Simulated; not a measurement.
# Pb4Mg4Ba2, PBE: a self-consistent calculation at fixed positions

Program: an electronic-structure code (development build), plane waves with its own PAW datasets. The cell is strained, with displaced atoms. It was generated, and needn't be a real material.

## Input

Lengths are in Å, energies in eV and positions fractional. Keys for the starting density, mixing and convergence are left out.

```yaml
crystal:
  lattice:
    - [4.871091, 0.00193, 0.036747]
    - [0.00193, 4.928717, 0.017517]
    - [0.089001, 0.042427, 11.774456]
  atoms:
    - { symbol: Pb, position: [0.033372, 0.492444, 0.875306] }
    - { symbol: Pb, position: [0.498561, 0.990203, 0.125533] }
    - { symbol: Mg, position: [0.018869, 0.98665, 0.000495] }
    - { symbol: Mg, position: [0.476854, 0.502706, 0.985828] }
    - { symbol: Mg, position: [0.017932, 0.465138, 0.64435] }
    - { symbol: Mg, position: [0.463167, 0.977117, 0.360025] }
    - { symbol: Ba, position: [0.971347, 0.474487, 0.250504] }
    - { symbol: Ba, position: [0.515334, 0.995616, 0.748821] }
    - { symbol: Pb, position: [0.984207, 0.980774, 0.509301] }
    - { symbol: Pb, position: [0.523296, 0.484977, 0.502855] }
kpoints:
  mp_grid: { grid: [4, 4, 2], shift: [0.0, 0.0, 0.0] }
magnetization:
  spin_polarized: false
scf:
  occupations: { method: fermi_dirac }
  lower_state_search: "off"
hamiltonian:
  pseudopotentials: { kind: paw }
  xc: pbe
basis:
  ecutwfc: 420
```

## Result

- Free energy: -67223.0290 eV per cell, -6722.3029 eV per atom (its zero depends on the PAW datasets)
- Energy extrapolated to zero smearing: -67222.9921 eV per cell
- Valence electrons: 116
- k-points at the start of the run: 20
- Spin: not polarised

Electrons near each atom are the smooth valence density's integral over a sphere (radii in Å: Pb 1.40, Mg 1.40, Ba 1.40). The spheres may overlap, only waves up to 11 Å⁻¹ are summed, and the values aren't ionic charges.

| Atom | Electrons |
|---|---|
| Pb 1 | 12.32 |
| Pb 2 | 12.25 |
| Mg 3 | 8.97 |
| Mg 4 | 9.03 |
| Mg 5 | 9.02 |
| Mg 6 | 8.97 |
| Ba 7 | 7.37 |
| Ba 8 | 7.38 |
| Pb 9 | 12.14 |
| Pb 10 | 12.13 |

Long-wave Fourier components of the smooth valence density, as its integral over the cell times exp(-iG·r), in electrons:

| h k l | d, Å | Re | Im |
|---|---|---|---|
| 0 0 1 | 11.773 | -0.71 | 1.97 |
| 0 0 2 | 5.887 | 22.6 | -0.24 |
| 0 1 0 | 4.929 | 0.12 | -0.18 |
| 1 0 0 | 4.871 | -0.04 | -3.11 |
| 0 1 1 | 4.558 | 1.71 | -15.1 |
| 0 1 -1 | 4.535 | -2.23 | 17.1 |
| 1 0 1 | 4.525 | 1.24 | 10.8 |
| 1 0 -1 | 4.477 | -1.25 | -19.9 |
| 0 0 3 | 3.924 | -2.54 | 3.67 |
| 0 1 2 | 3.792 | -1.41 | -4.10 |
| 1 0 2 | 3.781 | 2.98 | 0.82 |
| 0 1 -2 | 3.766 | 1.88 | 7.73 |
| 1 0 -2 | 3.725 | -3.22 | -1.90 |
| 1 1 0 | 3.466 | -7.86 | -1.76 |

This state isn't known to be the ground state.
